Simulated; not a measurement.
# Na2Sc2Te4, PBE: a self-consistent calculation at fixed positions

Program: an electronic-structure code (development build), plane waves with its own PAW datasets. The cell is strained, with displaced atoms. It was generated, and needn't be a real material.

## Input

Lengths are in Å, energies in eV and positions fractional. Keys for the starting density, mixing and convergence are left out.

```yaml
crystal:
  lattice:
    - [6.228601, 3.688606, 0.30524]
    - [-2.173364, 3.856898, -0.044263]
    - [-1.813855, 1.402257, 7.488868]
  atoms:
    - { symbol: Na, position: [0.98054, 0.010816, 0.011285] }
    - { symbol: Na, position: [0.492993, 0.471358, 0.981806] }
    - { symbol: Sc, position: [0.236406, 0.255418, 0.486353] }
    - { symbol: Sc, position: [0.76229, 0.779073, 0.49747] }
    - { symbol: Te, position: [0.095767, 0.665135, 0.711849] }
    - { symbol: Te, position: [0.621772, 0.143111, 0.715124] }
    - { symbol: Te, position: [0.372468, 0.851303, 0.275034] }
    - { symbol: Te, position: [0.886386, 0.321508, 0.29477] }
kpoints:
  mp_grid: { grid: [3, 4, 3], shift: [0.5, 0.0, 0.0] }
magnetization:
  spin_polarized: false
scf:
  occupations: { method: gaussian, width: 0.0872 }
  lower_state_search: "off"
hamiltonian:
  pseudopotentials: { kind: paw }
  xc: pbe
basis:
  ecutwfc: 420
```

## Result

- Free energy: -35173.3214 eV per cell, -4396.6652 eV per atom (its zero depends on the PAW datasets)
- Energy extrapolated to zero smearing: -35173.3214 eV per cell
- Valence electrons: 104
- k-points at the start of the run: 19
- Spin: not polarised

Electrons near each atom are the smooth valence density's integral over a sphere (radii in Å: Na 1.40, Sc 1.40, Te 1.40). The spheres may overlap, only waves up to 11 Å⁻¹ are summed, and the values aren't ionic charges.

| Atom | Electrons |
|---|---|
| Na 1 | 8.21 |
| Na 2 | 8.19 |
| Sc 3 | 9.37 |
| Sc 4 | 9.46 |
| Te 5 | 14.22 |
| Te 6 | 14.20 |
| Te 7 | 14.19 |
| Te 8 | 14.28 |

Long-wave Fourier components of the smooth valence density, as its integral over the cell times exp(-iG·r), in electrons:

| h k l | d, Å | Re | Im |
|---|---|---|---|
| 0 0 1 | 7.541 | -15.8 | -0.61 |
| 1 0 0 | 7.223 | 3.85 | 1.56 |
| 1 0 -1 | 5.426 | -0.02 | 0.18 |
| 1 0 1 | 5.029 | -6.47 | -1.32 |
| 0 1 0 | 4.271 | 4.64 | -2.18 |
| 0 1 1 | 4.221 | -3.07 | -2.71 |
| 0 0 2 | 3.770 | -11.6 | 1.62 |
| 1 1 0 | 3.743 | 6.28 | 3.97 |
| 1 -1 -1 | 3.649 | -3.04 | -0.99 |
| 1 1 1 | 3.640 | -15.8 | -1.70 |
| 1 -1 0 | 3.614 | -13.3 | 1.73 |
| 2 0 0 | 3.611 | 5.38 | 2.86 |
| 1 0 -2 | 3.451 | 0.45 | 1.96 |
| 0 1 -1 | 3.358 | 1.13 | 1.15 |

This state isn't known to be the ground state.
